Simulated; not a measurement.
# S8Cs2Bi4Pt2, a composed functional: a self-consistent calculation at fixed positions

Program: an electronic-structure code (development build), plane waves with its own PAW datasets. The cell is a known structure type with other elements put in, then strained and with its atoms displaced. It was generated, and needn't be a real material.

## Input

Lengths are in Å, energies in eV and positions fractional. Keys for the starting density, mixing and convergence are left out.

```yaml
crystal:
  lattice:
    - [4.059221, -0.055624, 0.102854]
    - [2.126656, -7.113568, 0.081119]
    - [-0.367881, 0.060872, -14.55348]
  atoms:
    - { symbol: S, position: [0.269734, 0.487449, 0.646187] }
    - { symbol: S, position: [0.717396, 0.517474, 0.130544] }
    - { symbol: Cs, position: [0.081878, 0.793251, 0.990187] }
    - { symbol: Cs, position: [0.876585, 0.233599, 0.503307] }
    - { symbol: S, position: [0.98348, 0.986738, 0.760454] }
    - { symbol: S, position: [0.996116, 0.986347, 0.273225] }
    - { symbol: S, position: [0.226341, 0.481189, 0.356423] }
    - { symbol: S, position: [0.75382, 0.501304, 0.847693] }
    - { symbol: Bi, position: [0.378905, 0.234439, 0.804278] }
    - { symbol: Bi, position: [0.682172, 0.746268, 0.317511] }
    - { symbol: Bi, position: [0.654538, 0.681501, 0.704486] }
    - { symbol: Bi, position: [0.352022, 0.296496, 0.201276] }
    - { symbol: S, position: [0.405048, 0.194545, 0.992716] }
    - { symbol: S, position: [0.571908, 0.835509, 0.48662] }
    - { symbol: Pt, position: [0.176185, 0.67766, 0.502655] }
    - { symbol: Pt, position: [0.840444, 0.338835, 0.005639] }
kpoints:
  mp_grid: { grid: [5, 3, 2], shift: [0.5, 0.0, 0.0] }
magnetization:
  spin_polarized: false
scf:
  occupations: { method: gaussian, width: 0.1205 }
  lower_state_search: "off"
hamiltonian:
  pseudopotentials: { kind: paw }
  xc: { exchange: r2scan, correlation: pbesol }
basis:
  ecutwfc: 500
```

## Result

- Free energy: -93471.8821 eV per cell, -5841.9926 eV per atom (its zero depends on the PAW datasets)
- Energy extrapolated to zero smearing: -93471.8646 eV per cell
- Valence electrons: 162
- k-points at the start of the run: 16
- Spin: not polarised

Electrons near each atom are the smooth valence density's integral over a sphere (radii in Å: S 1.32, Cs 1.40, Bi 1.40, Pt 1.40). The spheres may overlap, only waves up to 11 Å⁻¹ are summed, and the values aren't ionic charges.

| Atom | Electrons |
|---|---|
| S 1 | 5.49 |
| S 2 | 5.52 |
| Cs 3 | 6.71 |
| Cs 4 | 6.71 |
| S 5 | 5.30 |
| S 6 | 5.30 |
| S 7 | 5.48 |
| S 8 | 5.48 |
| Bi 9 | 12.61 |
| Bi 10 | 12.73 |
| Bi 11 | 12.75 |
| Bi 12 | 12.60 |
| S 13 | 5.61 |
| S 14 | 5.57 |
| Pt 15 | 17.13 |
| Pt 16 | 17.32 |

Long-wave Fourier components of the smooth valence density, as its integral over the cell times exp(-iG·r), in electrons:

| h k l | d, Å | Re | Im |
|---|---|---|---|
| 0 0 1 | 14.539 | -1.15 | 1.27 |
| 0 0 2 | 7.270 | 2.03 | 5.71 |
| 0 1 0 | 7.084 | -27.1 | 0.12 |
| 0 1 -1 | 6.386 | -1.48 | -38.4 |
| 0 1 1 | 6.350 | -0.23 | -39.3 |
| 0 1 -2 | 5.092 | -3.99 | -7.47 |
| 0 1 2 | 5.055 | -10.4 | 9.50 |
| 0 0 3 | 4.846 | 2.11 | -5.13 |
| 0 1 -3 | 4.014 | -5.06 | 8.51 |
| 0 1 3 | 3.986 | 0.21 | 12.5 |
| 1 1 0 | 3.926 | -5.89 | 1.70 |
| 1 0 0 | 3.870 | -1.75 | 2.60 |
| 1 1 -1 | 3.840 | -5.84 | -15.2 |
| 1 0 -1 | 3.784 | 0.89 | 14.9 |

This state isn't known to be the ground state.
